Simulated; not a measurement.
# HgGeCu2S4, PBE with spin-orbit coupling: a self-consistent calculation at fixed positions

Program: an electronic-structure code (development build), plane waves with its own PAW datasets. The cell is a known structure type with other elements put in, then strained and with its atoms displaced. It was generated, and needn't be a real material.

## Input

Lengths are in Å, energies in eV and positions fractional. Keys for the starting density, mixing and convergence are left out.

```yaml
crystal:
  lattice:
    - [0.076259, 5.469414, 0.04408]
    - [5.606453, 0.076259, -0.030631]
    - [2.871165, 2.72994, -5.486708]
  atoms:
    - { symbol: Hg, position: [0.030274, 0.014875, 0.993213] }
    - { symbol: Ge, position: [0.504403, 0.494691, 0.97867] }
    - { symbol: Cu, position: [0.232323, 0.761598, 0.500106] }
    - { symbol: Cu, position: [0.777799, 0.249878, 0.493907] }
    - { symbol: S, position: [0.554541, 0.603834, 0.299545] }
    - { symbol: S, position: [0.427268, 0.898447, 0.727371] }
    - { symbol: S, position: [0.128816, 0.111417, 0.28568] }
    - { symbol: S, position: [0.86461, 0.3983, 0.75018] }
kpoints:
  mp_grid: { grid: [4, 4, 4], shift: [0.5, 0.5, 0.5] }
magnetization:
  noncollinear: true
  spin_orbit: true
scf:
  occupations: { method: fermi_dirac }
hamiltonian:
  pseudopotentials: { kind: paw_fr }
  xc: pbe
basis:
  ecutwfc: 420
```

## Result

- Free energy: -35009.9041 eV per cell, -4376.2380 eV per atom (its zero depends on the PAW datasets)
- Energy extrapolated to zero smearing: -35009.8937 eV per cell
- Valence electrons: 96
- k-points at the start of the run: 32
- Spin: spinor wavefunctions, with every site's spin moment under 0.01 μB

Electrons near each atom are the smooth valence density's integral over a sphere (radii in Å: Hg 1.40, Ge 1.40, Cu 1.40, S 1.32). The spheres may overlap, only waves up to 11 Å⁻¹ are summed, and the values aren't ionic charges.

| Atom | Electrons |
|---|---|
| Hg 1 | 18.61 |
| Ge 2 | 12.94 |
| Cu 3 | 18.89 |
| Cu 4 | 18.65 |
| S 5 | 5.30 |
| S 6 | 5.38 |
| S 7 | 5.53 |
| S 8 | 5.46 |

Long-wave Fourier components of the smooth valence density, as its integral over the cell times exp(-iG·r), in electrons:

| h k l | d, Å | Re | Im |
|---|---|---|---|
| 0 0 1 | 5.493 | -8.76 | 1.88 |
| 0 1 1 | 5.015 | 2.64 | -3.28 |
| 0 1 0 | 4.970 | 5.79 | -2.10 |
| 1 0 0 | 4.926 | 7.05 | -3.25 |
| 1 0 1 | 4.864 | -1.50 | -3.05 |
| 1 1 1 | 3.969 | -6.83 | -2.40 |
| 1 -1 0 | 3.861 | -6.07 | -1.61 |
| 1 1 0 | 3.223 | 52.5 | -16.6 |
| 1 1 2 | 3.211 | 54.3 | 10.5 |
| 1 -1 -1 | 3.187 | 50.2 | 6.60 |
| 1 -1 1 | 3.131 | 51.4 | -10.3 |
| 0 1 2 | 3.081 | 5.98 | -3.67 |
| 1 0 -1 | 3.065 | 0.72 | -0.80 |
| 0 1 -1 | 3.050 | 2.47 | -1.06 |

This state isn't known to be the ground state.
